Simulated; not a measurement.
# Rb2F8Au2, a composed functional: a self-consistent calculation at fixed positions

Program: an electronic-structure code (development build), plane waves with its own PAW datasets. The cell is strained, with displaced atoms. It was generated, and needn't be a real material.

## Input

Lengths are in Å, energies in eV and positions fractional. Keys for the starting density, mixing and convergence are left out.

```yaml
crystal:
  lattice:
    - [0.179172, 6.348847, 0.005075]
    - [6.47402, 0.179172, 0.017826]
    - [3.309505, 3.259144, -5.792777]
  atoms:
    - { symbol: Rb, position: [0.23631, 0.210067, 0.490681] }
    - { symbol: Rb, position: [0.710964, 0.759741, 0.528992] }
    - { symbol: F, position: [0.75087, 0.305053, 0.77146] }
    - { symbol: F, position: [0.298071, 0.427357, 0.796933] }
    - { symbol: F, position: [0.440613, 0.962163, 0.748387] }
    - { symbol: F, position: [0.977248, 0.808328, 0.744873] }
    - { symbol: F, position: [0.78509, 0.572483, 0.210004] }
    - { symbol: F, position: [0.186393, 0.728007, 0.262557] }
    - { symbol: F, position: [0.031913, 0.162825, 0.290388] }
    - { symbol: F, position: [0.536169, 0.025476, 0.251136] }
    - { symbol: Au, position: [0.529202, 0.992663, 0.991499] }
    - { symbol: Au, position: [0.022079, 0.492511, 0.945353] }
kpoints:
  mp_grid: { grid: [3, 3, 3], shift: [0.5, 0.0, 0.5] }
magnetization:
  spin_polarized: false
scf:
  occupations: { method: gaussian, width: 0.0469 }
  lower_state_search: "off"
hamiltonian:
  pseudopotentials: { kind: paw }
  xc:
    exchange: { pbe: { weight: 1.0, kappa: 1.122, mu: 0.2678 } }
    correlation: pbe
basis:
  ecutwfc: 420
```

## Result

- Free energy: -39582.5875 eV per cell, -3298.5490 eV per atom (its zero depends on the PAW datasets)
- Energy extrapolated to zero smearing: -39582.5875 eV per cell
- Valence electrons: 112
- k-points at the start of the run: 14
- Spin: not polarised

Electrons near each atom are the smooth valence density's integral over a sphere (radii in Å: Rb 1.40, F 0.96, Au 1.40). The spheres may overlap, only waves up to 11 Å⁻¹ are summed, and the values aren't ionic charges.

| Atom | Electrons |
|---|---|
| Rb 1 | 7.51 |
| Rb 2 | 7.51 |
| F 3 | 6.65 |
| F 4 | 6.83 |
| F 5 | 6.61 |
| F 6 | 6.65 |
| F 7 | 6.60 |
| F 8 | 6.57 |
| F 9 | 6.58 |
| F 10 | 6.64 |
| Au 11 | 17.55 |
| Au 12 | 18.07 |

Long-wave Fourier components of the smooth valence density, as its integral over the cell times exp(-iG·r), in electrons:

| h k l | d, Å | Re | Im |
|---|---|---|---|
| 0 0 1 | 5.804 | 19.4 | 7.04 |
| 0 1 0 | 5.663 | 5.92 | 1.57 |
| 0 1 1 | 5.636 | -3.04 | -7.09 |
| 1 0 0 | 5.569 | 1.63 | -0.08 |
| 1 0 1 | 5.562 | -1.56 | 1.33 |
| 1 1 1 | 4.660 | -30.2 | 4.65 |
| 1 -1 0 | 4.406 | -28.4 | 0.20 |
| 1 1 0 | 3.643 | -37.3 | 1.56 |
| 1 1 2 | 3.624 | -35.3 | -5.21 |
| 1 -1 1 | 3.514 | -34.0 | 0.53 |
| 1 -1 -1 | 3.505 | -34.0 | 5.91 |
| 0 1 -1 | 3.329 | -7.13 | 5.34 |
| 0 1 2 | 3.312 | 8.24 | -8.29 |
| 1 0 -1 | 3.305 | -2.20 | 3.50 |

This state isn't known to be the ground state.
